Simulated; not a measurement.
# SeO2Gd2, HSE06: a self-consistent calculation at fixed positions

Program: an electronic-structure code (development build), plane waves with its own PAW datasets. The cell matches entry 2310835 of the Crystallography Open Database, at 0.996 times its volume per atom.

## Input

Lengths are in Å, energies in eV and positions fractional. Keys for the starting density, mixing and convergence are left out.

```yaml
crystal:
  lattice:
    - [3.867347, 0.0, 0.0]
    - [-1.933673, 3.349224, 0.0]
    - [0.0, 0.0, 6.843996]
  atoms:
    - { symbol: Se, position: [0.0, 0.0, 0.0] }
    - { symbol: O, position: [0.3333, 0.6667, 0.62] }
    - { symbol: O, position: [0.6667, 0.3333, 0.38] }
    - { symbol: Gd, position: [0.3333, 0.6667, 0.29], spin: 7.0 }
    - { symbol: Gd, position: [0.6667, 0.3333, 0.71], spin: -7.0 }
kpoints:
  mp_grid: { grid: [3, 3, 2], shift: [0, 0, 0] }
magnetization:
  spin_polarized: true
scf:
  occupations: { method: methfessel_paxton, width: 0.215 }
hamiltonian:
  pseudopotentials: { kind: paw }
  xc: hse06
basis:
  ecutwfc: 420
```

## Result

The hybrid ran on the mesh above. Its free energy and density were then corrected to a 5×5×3 mesh, by adding the change that a PBE run showed between the two meshes.

- Free energy: -25285.6550 eV per cell, -5057.1310 eV per atom (its zero depends on the PAW datasets)
- Valence electrons: 64
- k-points at the start of the run: 8
- Spin: collinear
- Total spin moment of the cell: about 0.0 μB

Electrons near each atom are the smooth valence density's integral over a sphere (radii in Å: Se 1.40, O 0.95, Gd 1.40). The spheres may overlap, only waves up to 11 Å⁻¹ are summed, and the values aren't ionic charges. The spin moments are the program's own, from other spheres that don't overlap.

| Atom | Electrons | Spin moment, μB |
|---|---|---|
| Se 1 | 15.26 | 0.00 |
| O 2 | 5.76 | 0.02 |
| O 3 | 5.76 | -0.02 |
| Gd 4 | 15.75 | 6.86 |
| Gd 5 | 15.75 | -6.86 |

Long-wave Fourier components of the smooth valence density, as its integral over the cell times exp(-iG·r), in electrons:

| h k l | d, Å | Re | Im |
|---|---|---|---|
| 0 0 1 | 6.844 | -1.37 | 0.00 |
| 0 0 2 | 3.422 | -7.65 | 0.00 |
| 1 0 0 | 3.349 | -4.60 | 0.00 |
| 0 1 0 | 3.349 | -4.60 | 0.00 |
| 1 -1 0 | 3.349 | -4.61 | 0.00 |
| 0 1 1 | 3.008 | 29.0 | 0.00 |
| 0 1 -1 | 3.008 | 4.97 | 0.00 |
| 1 0 1 | 3.008 | 4.97 | 0.00 |
| 1 0 -1 | 3.008 | 29.0 | 0.00 |
| 1 -1 1 | 3.008 | 29.0 | 0.00 |
| 1 -1 -1 | 3.008 | 4.98 | 0.00 |
| 0 1 2 | 2.394 | 15.9 | 0.00 |
| 0 1 -2 | 2.394 | 16.6 | 0.00 |
| 1 0 2 | 2.394 | 16.6 | 0.00 |

This state isn't known to be the ground state.
